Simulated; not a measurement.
# Pt2Te4Sn6Nb2, PBE: a self-consistent calculation at fixed positions

Program: an electronic-structure code (development build), plane waves with its own PAW datasets. The cell is a stack of two films. It was generated, and needn't be a real material.

## Input

Lengths are in Å, energies in eV and positions fractional. Keys for the starting density, mixing and convergence are left out.

```yaml
crystal:
  lattice:
    - [4.882224, -0.071079, -0.025219]
    - [-0.062038, 3.98479, 0.021603]
    - [-0.094137, 0.092393, 18.259411]
  atoms:
    - { symbol: Pt, position: [0.07591, 0.418432, 0.037553] }
    - { symbol: Pt, position: [0.061821, 0.927234, 0.251652] }
    - { symbol: Te, position: [0.315251, 0.898628, 0.107589] }
    - { symbol: Te, position: [0.316048, 0.39412, 0.320055] }
    - { symbol: Te, position: [0.812448, 0.398617, 0.178986] }
    - { symbol: Te, position: [0.817954, 0.905823, 0.399409] }
    - { symbol: Sn, position: [0.130769, 0.816539, 0.65757] }
    - { symbol: Sn, position: [0.649971, 0.310362, 0.913326] }
    - { symbol: Nb, position: [0.627289, 0.334832, 0.65655] }
    - { symbol: Nb, position: [0.119991, 0.826086, 0.905432] }
    - { symbol: Sn, position: [0.119529, 0.328075, 0.529543] }
    - { symbol: Sn, position: [0.611897, 0.818133, 0.781793] }
    - { symbol: Sn, position: [0.634779, 0.804991, 0.52243] }
    - { symbol: Sn, position: [0.135528, 0.331009, 0.78539] }
kpoints:
  mp_grid: { grid: [4, 5, 1], shift: [0.5, 0.5, 0.0] }
magnetization:
  spin_polarized: false
scf:
  occupations: { method: fermi_dirac }
hamiltonian:
  pseudopotentials: { kind: paw }
  xc: pbe
basis:
  ecutwfc: 420
```

## Result

- Free energy: -98213.1915 eV per cell, -7015.2280 eV per atom (its zero depends on the PAW datasets)
- Energy extrapolated to zero smearing: -98213.0216 eV per cell
- Valence electrons: 210
- k-points at the start of the run: 10
- Spin: not polarised

Electrons near each atom are the smooth valence density's integral over a sphere (radii in Å: Pt 1.40, Te 1.40, Sn 1.40, Nb 1.40). The spheres may overlap, only waves up to 11 Å⁻¹ are summed, and the values aren't ionic charges.

| Atom | Electrons |
|---|---|
| Pt 1 | 16.90 |
| Pt 2 | 17.07 |
| Te 3 | 14.04 |
| Te 4 | 14.07 |
| Te 5 | 14.05 |
| Te 6 | 14.17 |
| Sn 7 | 12.28 |
| Sn 8 | 12.17 |
| Nb 9 | 11.11 |
| Nb 10 | 11.06 |
| Sn 11 | 12.21 |
| Sn 12 | 12.29 |
| Sn 13 | 12.39 |
| Sn 14 | 12.32 |

Long-wave Fourier components of the smooth valence density, as its integral over the cell times exp(-iG·r), in electrons:

| h k l | d, Å | Re | Im |
|---|---|---|---|
| 0 0 1 | 18.258 | 3.08 | -1.73 |
| 0 0 2 | 9.129 | -11.4 | -5.79 |
| 0 0 3 | 6.086 | -4.92 | 5.28 |
| 1 0 0 | 4.880 | 27.6 | -11.5 |
| 1 0 -1 | 4.727 | 13.9 | 2.26 |
| 1 0 1 | 4.703 | 1.77 | -28.8 |
| 0 0 4 | 4.564 | 0.71 | -9.38 |
| 1 0 -2 | 4.322 | 8.83 | 8.33 |
| 1 0 2 | 4.286 | -9.23 | 0.33 |
| 0 1 0 | 3.983 | -1.32 | -0.29 |
| 0 1 1 | 3.900 | -11.7 | -14.4 |
| 0 1 -1 | 3.884 | -9.39 | -4.02 |
| 1 0 -3 | 3.826 | 4.38 | -23.7 |
| 1 0 3 | 3.789 | 3.44 | -10.7 |

This state isn't known to be the ground state.
